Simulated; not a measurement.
# In2Ge4La4, PBE: a self-consistent calculation at fixed positions

Program: an electronic-structure code (development build), plane waves with its own PAW datasets. The cell is a known structure type with other elements put in, then strained and with its atoms displaced. It was generated, and needn't be a real material.

## Input

Lengths are in Å, energies in eV and positions fractional. Keys for the starting density, mixing and convergence are left out.

```yaml
crystal:
  lattice:
    - [7.611133, -0.026488, -0.03733]
    - [-0.026488, 7.786011, -0.088468]
    - [-0.021544, -0.051057, 4.447575]
  atoms:
    - { symbol: In, position: [0.994169, 0.004158, 0.974234] }
    - { symbol: In, position: [0.496164, 0.490613, 0.9975] }
    - { symbol: Ge, position: [0.393558, 0.874422, 0.983592] }
    - { symbol: Ge, position: [0.099607, 0.3953, 0.987138] }
    - { symbol: Ge, position: [0.649392, 0.118627, 0.003469] }
    - { symbol: Ge, position: [0.881159, 0.616655, 0.976765] }
    - { symbol: La, position: [0.156682, 0.679812, 0.481139] }
    - { symbol: La, position: [0.302492, 0.197412, 0.474188] }
    - { symbol: La, position: [0.836621, 0.301588, 0.482012] }
    - { symbol: La, position: [0.672526, 0.84149, 0.530873] }
kpoints:
  mp_grid: { grid: [3, 3, 4], shift: [0.0, 0.5, 0.0] }
magnetization:
  spin_polarized: false
scf:
  occupations: { method: fermi_dirac }
  lower_state_search: "off"
hamiltonian:
  pseudopotentials: { kind: paw }
  xc: pbe
basis:
  ecutwfc: 420
```

## Result

- Free energy: -53382.7894 eV per cell, -5338.2789 eV per atom (its zero depends on the PAW datasets)
- Energy extrapolated to zero smearing: -53382.7033 eV per cell
- Valence electrons: 126
- k-points at the start of the run: 19
- Spin: not polarised

Electrons near each atom are the smooth valence density's integral over a sphere (radii in Å: In 1.40, Ge 1.40, La 1.40). The spheres may overlap, only waves up to 11 Å⁻¹ are summed, and the values aren't ionic charges.

| Atom | Electrons |
|---|---|
| In 1 | 11.51 |
| In 2 | 11.43 |
| Ge 3 | 12.91 |
| Ge 4 | 13.11 |
| Ge 5 | 13.02 |
| Ge 6 | 13.04 |
| La 7 | 8.26 |
| La 8 | 8.20 |
| La 9 | 8.28 |
| La 10 | 8.27 |

Long-wave Fourier components of the smooth valence density, as its integral over the cell times exp(-iG·r), in electrons:

| h k l | d, Å | Re | Im |
|---|---|---|---|
| 0 1 0 | 7.784 | -0.10 | -1.22 |
| 1 0 0 | 7.611 | 4.79 | 3.49 |
| 1 -1 0 | 5.461 | -12.8 | 6.34 |
| 1 1 0 | 5.423 | -9.60 | 1.82 |
| 0 0 1 | 4.447 | 39.5 | 3.99 |
| 0 1 -1 | 3.900 | 1.57 | 0.12 |
| 0 2 0 | 3.892 | 7.92 | 1.17 |
| 1 0 -1 | 3.856 | 1.65 | 1.84 |
| 0 1 1 | 3.824 | -4.98 | 1.83 |
| 1 0 1 | 3.823 | -1.52 | 4.91 |
| 2 0 0 | 3.805 | 9.25 | 0.37 |
| 1 1 -1 | 3.478 | -1.22 | 1.36 |
| 1 -2 0 | 3.475 | -14.5 | 5.81 |
| 1 -1 1 | 3.463 | -4.95 | 2.79 |

This state isn't known to be the ground state.
